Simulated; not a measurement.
# CaF6PdCl, a composed functional: a self-consistent calculation at fixed positions

Program: an electronic-structure code (development build), plane waves with its own PAW datasets. The cell is a crystal's, with a point defect. It was generated, and needn't be a real material.

## Input

Lengths are in Å, energies in eV and positions fractional. Keys for the starting density, mixing and convergence are left out.

```yaml
crystal:
  lattice:
    - [2.606863, 4.767628, -0.00084]
    - [-2.925369, 4.951518, -0.036865]
    - [-2.785443, 1.6914, 5.115528]
  atoms:
    - { symbol: Ca, position: [0.495158, 0.001726, 0.495555] }
    - { symbol: F, position: [0.23869, 0.860134, 0.784892] }
    - { symbol: F, position: [0.899683, 0.468492, 0.785175] }
    - { symbol: F, position: [0.631601, 0.123979, 0.787654] }
    - { symbol: F, position: [0.74505, 0.159813, 0.210639] }
    - { symbol: F, position: [0.094774, 0.538175, 0.210942] }
    - { symbol: F, position: [0.361516, 0.890783, 0.215557] }
    - { symbol: Pd, position: [0.999633, 0.999681, 0.998842] }
    - { symbol: Cl, position: [0.390728, 0.319083, 0.914505] }
kpoints:
  mp_grid: { grid: [2, 3, 2], shift: [0, 0, 0] }
magnetization:
  spin_polarized: false
scf:
  occupations: { method: fermi_dirac }
hamiltonian:
  pseudopotentials: { kind: paw }
  xc: { preset: r2scan0, exx: 0.072 }
basis:
  ecutwfc: 500
```

## Result

The hybrid ran on the mesh above. Its free energy and density were then corrected to a 4×4×4 mesh, by adding the change that an r2SCAN run showed between the two meshes.

- Free energy: -14744.8550 eV per cell, -1638.3172 eV per atom (its zero depends on the PAW datasets)
- Valence electrons: 77
- k-points at the start of the run: 8
- Spin: not polarised

Electrons near each atom are the smooth valence density's integral over a sphere (radii in Å: Ca 1.40, F 0.96, Pd 1.40, Cl 1.28). The spheres may overlap, only waves up to 11 Å⁻¹ are summed, and the values aren't ionic charges.

| Atom | Electrons |
|---|---|
| Ca 1 | 8.37 |
| F 2 | 6.72 |
| F 3 | 6.70 |
| F 4 | 6.79 |
| F 5 | 6.73 |
| F 6 | 6.68 |
| F 7 | 6.72 |
| Pd 8 | 17.39 |
| Cl 9 | 6.42 |

Long-wave Fourier components of the smooth valence density, as its integral over the cell times exp(-iG·r), in electrons:

| h k l | d, Å | Re | Im |
|---|---|---|---|
| 0 0 1 | 5.139 | 20.9 | 2.44 |
| 0 1 1 | 4.686 | 9.54 | -5.42 |
| 1 1 0 | 4.637 | 7.86 | 4.39 |
| 1 0 0 | 4.478 | 5.67 | -3.45 |
| 0 1 0 | 4.189 | 22.9 | -4.79 |
| 1 1 1 | 4.093 | 21.6 | 4.14 |
| 1 0 -1 | 3.981 | 20.1 | -1.02 |
| 1 1 -1 | 3.029 | 14.9 | 3.12 |
| 0 1 2 | 3.017 | 16.0 | -1.73 |
| 1 0 1 | 2.983 | 12.9 | -2.02 |
| 1 2 1 | 2.875 | 4.52 | 1.98 |
| 1 -1 -1 | 2.761 | 2.45 | -3.84 |
| 2 1 0 | 2.714 | 3.23 | -1.46 |
| 0 1 -1 | 2.634 | 3.06 | -1.59 |

This state isn't known to be the ground state.
